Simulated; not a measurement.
# Ce2Pd6B2, PBE: a self-consistent calculation at fixed positions

Program: an electronic-structure code (development build), plane waves with its own PAW datasets. The cell matches entry 1511029 of the Crystallography Open Database, at 1.044 times its volume per atom.

## Input

Lengths are in Å, energies in eV and positions fractional. Keys for the starting density, mixing and convergence are left out.

```yaml
crystal:
  lattice:
    - [4.26591194, 4.26591194, 0.0]
    - [0.0, 4.26591194, 4.26591194]
    - [4.26591194, 0.0, 4.26591194]
  atoms:
    - { symbol: Ce, position: [0.0, 0.0, 0.0] }
    - { symbol: Ce, position: [0.5, 0.5, 0.5] }
    - { symbol: Pd, position: [0.0, 0.5, 0.0] }
    - { symbol: Pd, position: [0.5, 0.0, 0.5] }
    - { symbol: Pd, position: [0.0, 0.0, 0.5] }
    - { symbol: Pd, position: [0.5, 0.5, 0.0] }
    - { symbol: Pd, position: [0.0, 0.5, 0.5] }
    - { symbol: Pd, position: [0.5, 0.0, 0.0] }
    - { symbol: B, position: [0.25, 0.25, 0.25] }
    - { symbol: B, position: [0.75, 0.75, 0.75] }
kpoints:
  mp_grid: { grid: [4, 4, 4], shift: [0.0, 0.0, 0.0] }
magnetization:
  spin_polarized: true
scf:
  occupations: { method: fermi_dirac }
hamiltonian:
  pseudopotentials: { kind: paw }
  xc: pbe
basis:
  ecutwfc: 420
```

## Result

- Free energy: -55304.8192 eV per cell, -5530.4819 eV per atom (its zero depends on the PAW datasets)
- Energy extrapolated to zero smearing: -55304.5599 eV per cell
- Valence electrons: 138
- k-points at the start of the run: 8
- Spin: collinear
- Total spin moment of the cell: about 1.4 μB

Electrons near each atom are the smooth valence density's integral over a sphere (radii in Å: Ce 1.40, Pd 1.40, B 1.15). The spheres may overlap, only waves up to 11 Å⁻¹ are summed, and the values aren't ionic charges. The spin moments are the program's own, from other spheres that don't overlap.

| Atom | Electrons | Spin moment, μB |
|---|---|---|
| Ce 1 | 9.42 | 0.70 |
| Ce 2 | 9.42 | 0.70 |
| Pd 3 | 17.57 | -0.01 |
| Pd 4 | 17.57 | -0.01 |
| Pd 5 | 17.57 | -0.01 |
| Pd 6 | 17.57 | -0.01 |
| Pd 7 | 17.57 | -0.01 |
| Pd 8 | 17.57 | -0.01 |
| B 9 | 3.18 | -0.01 |
| B 10 | 3.18 | -0.01 |

Long-wave Fourier components of the smooth valence density, as its integral over the cell times exp(-iG·r), in electrons:

| h k l | d, Å | Re | Im |
|---|---|---|---|
| 0 1 1 | 4.266 | -18.4 | 0.00 |
| 1 0 1 | 4.266 | -18.4 | 0.00 |
| 1 1 0 | 4.266 | -18.4 | 0.00 |
| 0 1 -1 | 3.017 | -11.5 | 0.00 |
| 1 0 -1 | 3.017 | -11.5 | 0.00 |
| 1 1 2 | 3.017 | -11.5 | 0.00 |
| 1 2 1 | 3.017 | -11.5 | 0.00 |
| 1 -1 0 | 3.017 | -11.5 | 0.00 |
| 2 1 1 | 3.017 | -11.5 | 0.00 |
| 0 0 2 | 2.463 | 62.2 | 0.00 |
| 0 2 0 | 2.463 | 62.2 | 0.00 |
| 2 0 0 | 2.463 | 62.2 | 0.00 |
| 2 2 2 | 2.463 | 62.2 | 0.00 |
| 0 2 2 | 2.133 | 53.6 | 0.00 |

This state isn't known to be the ground state. An open f shell has many self-consistent states, and a run often ends in a higher one.
